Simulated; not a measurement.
# AgCrSe2, B3LYP: a self-consistent calculation at fixed positions

Program: an electronic-structure code (development build), plane waves with its own PAW datasets. The cell is strained, with displaced atoms. It was generated, and needn't be a real material.

## Input

Lengths are in Å, energies in eV and positions fractional. Keys for the starting density, mixing and convergence are left out.

```yaml
crystal:
  lattice:
    - [1.841656, 3.231955, -0.024329]
    - [-1.900736, 3.266065, -0.062323]
    - [0.092717, -2.262159, 7.071343]
  atoms:
    - { symbol: Ag, position: [0.172832, 0.16006, 0.48338] }
    - { symbol: Cr, position: [0.974312, 0.096085, 0.006968], spin: 3.0 }
    - { symbol: Se, position: [0.280419, 0.24719, 0.767377] }
    - { symbol: Se, position: [0.719766, 0.773602, 0.148547] }
kpoints:
  mp_grid: { grid: [6, 6, 3], shift: [0, 0, 0] }
magnetization:
  spin_polarized: true
scf:
  occupations: { method: gaussian, width: 0.1161 }
hamiltonian:
  pseudopotentials: { kind: paw }
  xc: b3lyp
basis:
  ecutwfc: 420
```

## Result

- Free energy: -21944.6981 eV per cell, -5486.1745 eV per atom (its zero depends on the PAW datasets)
- Energy extrapolated to zero smearing: -21944.6981 eV per cell
- Valence electrons: 65
- k-points at the start of the run: 56
- Spin: collinear
- Total spin moment of the cell: about 3.0 μB

Electrons near each atom are the smooth valence density's integral over a sphere (radii in Å: Ag 1.40, Cr 1.40, Se 1.40). The spheres may overlap, only waves up to 11 Å⁻¹ are summed, and the values aren't ionic charges. The spin moments are the program's own, from other spheres that don't overlap.

| Atom | Electrons | Spin moment, μB |
|---|---|---|
| Ag 1 | 18.44 | -0.01 |
| Cr 2 | 13.36 | 2.77 |
| Se 3 | 15.75 | -0.06 |
| Se 4 | 15.33 | -0.05 |

Long-wave Fourier components of the smooth valence density, as its integral over the cell times exp(-iG·r), in electrons:

| h k l | d, Å | Re | Im |
|---|---|---|---|
| 0 0 1 | 7.040 | 5.82 | 0.53 |
| 0 0 2 | 3.520 | 8.64 | -6.91 |
| 1 1 -1 | 3.223 | 11.1 | 8.84 |
| 0 1 0 | 3.214 | 17.0 | -16.8 |
| 1 0 0 | 3.183 | 11.4 | -10.0 |
| 0 1 -1 | 3.149 | -16.8 | 13.1 |
| 1 1 0 | 3.081 | -19.9 | -13.8 |
| 1 0 -1 | 3.074 | -16.6 | 19.6 |
| 1 1 -2 | 2.800 | 14.3 | -21.4 |
| 1 0 1 | 2.752 | 19.0 | 15.4 |
| 0 1 1 | 2.740 | 19.0 | 7.78 |
| 0 1 -2 | 2.624 | -0.75 | -6.68 |
| 1 0 -2 | 2.554 | 2.26 | -3.38 |
| 1 1 1 | 2.542 | 3.03 | 4.41 |

This state isn't known to be the ground state.
